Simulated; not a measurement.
# Dy4Ge2Rh4, PBE +U: a self-consistent calculation at fixed positions

Program: an electronic-structure code (development build), plane waves with its own PAW datasets. The cell is a known structure type with other elements put in, then strained and with its atoms displaced. It was generated, and needn't be a real material.

## Input

Lengths are in Å, energies in eV and positions fractional. Keys for the starting density, mixing and convergence are left out.

```yaml
crystal:
  lattice:
    - [7.469512, -0.009336, -0.01206]
    - [-0.009336, 7.539536, 0.018472]
    - [-0.005691, 0.008716, 3.54333]
  atoms:
    - { symbol: Dy, position: [0.189626, 0.668906, 0.476391], spin: 5.0 }
    - { symbol: Dy, position: [0.309163, 0.169431, 0.504494], spin: -5.0 }
    - { symbol: Dy, position: [0.823264, 0.319796, 0.496008], spin: 5.0 }
    - { symbol: Dy, position: [0.683778, 0.836641, 0.497817], spin: -5.0 }
    - { symbol: Ge, position: [0.991374, 0.014043, 0.04712] }
    - { symbol: Ge, position: [0.471248, 0.498153, 0.97561] }
    - { symbol: Rh, position: [0.383226, 0.894083, 0.061677], spin: 1.0 }
    - { symbol: Rh, position: [0.115078, 0.379663, 0.994119], spin: -1.0 }
    - { symbol: Rh, position: [0.641966, 0.115885, 0.004349], spin: 1.0 }
    - { symbol: Rh, position: [0.881971, 0.647409, 0.026161], spin: -1.0 }
kpoints:
  mp_grid: { grid: [3, 3, 5], shift: [0.0, 0.5, 0.0] }
magnetization:
  spin_polarized: true
scf:
  occupations: { method: fermi_dirac }
hamiltonian:
  pseudopotentials: { kind: paw }
  xc: pbe
  hubbard:
    projectors: all-electron-ortho-atomic
    sites:
      - { species: Dy, l: f, u_eff: 6.57 }
      - { species: Rh, l: d, u_eff: 1.8 }
basis:
  ecutwfc: 420
```

## Result

- Free energy: -76621.8848 eV per cell, -7662.1885 eV per atom (its zero depends on the PAW datasets)
- Energy extrapolated to zero smearing: -76621.7820 eV per cell
- Valence electrons: 176
- k-points at the start of the run: 23
- Spin: collinear
- Total spin moment of the cell: about 0.0 μB

Electrons near each atom are the smooth valence density's integral over a sphere (radii in Å: Dy 1.40, Ge 1.40, Rh 1.40). The spheres may overlap, only waves up to 11 Å⁻¹ are summed, and the values aren't ionic charges. The spin moments are the program's own, from other spheres that don't overlap.

| Atom | Electrons | Spin moment, μB |
|---|---|---|
| Dy 1 | 17.87 | 5.01 |
| Dy 2 | 17.87 | -5.01 |
| Dy 3 | 17.86 | 5.01 |
| Dy 4 | 17.94 | -5.01 |
| Ge 5 | 12.81 | 0.00 |
| Ge 6 | 12.72 | 0.00 |
| Rh 7 | 16.50 | 0.01 |
| Rh 8 | 16.45 | -0.02 |
| Rh 9 | 16.54 | 0.00 |
| Rh 10 | 16.40 | -0.01 |

Long-wave Fourier components of the smooth valence density, as its integral over the cell times exp(-iG·r), in electrons:

| h k l | d, Å | Re | Im |
|---|---|---|---|
| 0 1 0 | 7.540 | 4.83 | -1.19 |
| 1 0 0 | 7.470 | 2.89 | -0.61 |
| 1 -1 0 | 5.313 | -17.9 | 8.56 |
| 1 1 0 | 5.300 | -18.8 | 4.11 |
| 0 2 0 | 3.770 | -7.96 | -2.10 |
| 2 0 0 | 3.735 | -17.3 | 5.93 |
| 0 0 1 | 3.543 | 12.6 | -10.2 |
| 1 -2 0 | 3.369 | 2.99 | -1.98 |
| 1 2 0 | 3.362 | -15.4 | -8.11 |
| 2 -1 0 | 3.350 | -5.47 | -2.23 |
| 2 1 0 | 3.343 | -1.19 | -0.20 |
| 0 1 1 | 3.213 | 6.03 | -6.19 |
| 1 0 -1 | 3.205 | 2.77 | 4.16 |
| 0 1 -1 | 3.201 | -5.72 | 6.02 |

This state isn't known to be the ground state. An open f shell has many self-consistent states, and a run often ends in a higher one.
